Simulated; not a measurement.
# Si2Ni2La, PBE: a self-consistent calculation at fixed positions

Program: an electronic-structure code (development build), plane waves with its own PAW datasets. The cell is disordered. It was generated, and needn't be a real material.

## Input

Lengths are in Å, energies in eV and positions fractional. Keys for the starting density, mixing and convergence are left out.

```yaml
crystal:
  lattice:
    - [4.975497, 0.685588, -0.355004]
    - [0.361912, 3.996314, -0.456194]
    - [-0.199131, 0.107674, 4.194333]
  atoms:
    - { symbol: Si, position: [0.051057, 0.318464, 0.669315] }
    - { symbol: Si, position: [0.84558, 0.447653, 0.189] }
    - { symbol: Ni, position: [0.366551, 0.209708, 0.106786] }
    - { symbol: Ni, position: [0.048225, 0.890963, 0.200582] }
    - { symbol: La, position: [0.487063, 0.633875, 0.659295] }
kpoints:
  mp_grid: { grid: [4, 5, 4], shift: [0.5, 0.0, 0.5] }
magnetization:
  spin_polarized: false
scf:
  occupations: { method: fermi_dirac }
  lower_state_search: "off"
hamiltonian:
  pseudopotentials: { kind: paw }
  xc: pbe
basis:
  ecutwfc: 420
```

## Result

- Free energy: -19201.0815 eV per cell, -3840.2163 eV per atom (its zero depends on the PAW datasets)
- Energy extrapolated to zero smearing: -19201.0318 eV per cell
- Valence electrons: 55
- k-points at the start of the run: 40
- Spin: not polarised

Electrons near each atom are the smooth valence density's integral over a sphere (radii in Å: Si 1.40, Ni 1.38, La 1.40). The spheres may overlap, only waves up to 11 Å⁻¹ are summed, and the values aren't ionic charges.

| Atom | Electrons |
|---|---|
| Si 1 | 3.74 |
| Si 2 | 3.91 |
| Ni 3 | 17.76 |
| Ni 4 | 17.86 |
| La 5 | 8.51 |

Long-wave Fourier components of the smooth valence density, as its integral over the cell times exp(-iG·r), in electrons:

| h k l | d, Å | Re | Im |
|---|---|---|---|
| 1 0 0 | 4.876 | 1.14 | -16.0 |
| 0 0 1 | 4.164 | 13.2 | -19.1 |
| 0 1 0 | 3.920 | 8.91 | -3.03 |
| 1 1 0 | 3.455 | 2.81 | 5.95 |
| 1 0 -1 | 3.327 | 7.66 | 1.82 |
| 1 0 1 | 3.027 | -10.1 | -18.4 |
| 0 1 -1 | 2.956 | 9.01 | 4.88 |
| 1 1 -1 | 2.842 | -17.1 | 10.2 |
| 1 -1 0 | 2.768 | 15.8 | -18.8 |
| 0 1 1 | 2.762 | 5.09 | -21.7 |
| 1 1 1 | 2.507 | 3.31 | 4.28 |
| 2 0 0 | 2.438 | 11.3 | 5.88 |
| 2 1 0 | 2.315 | 20.8 | 6.14 |
| 1 -1 -1 | 2.312 | 23.5 | -2.99 |

This state isn't known to be the ground state.
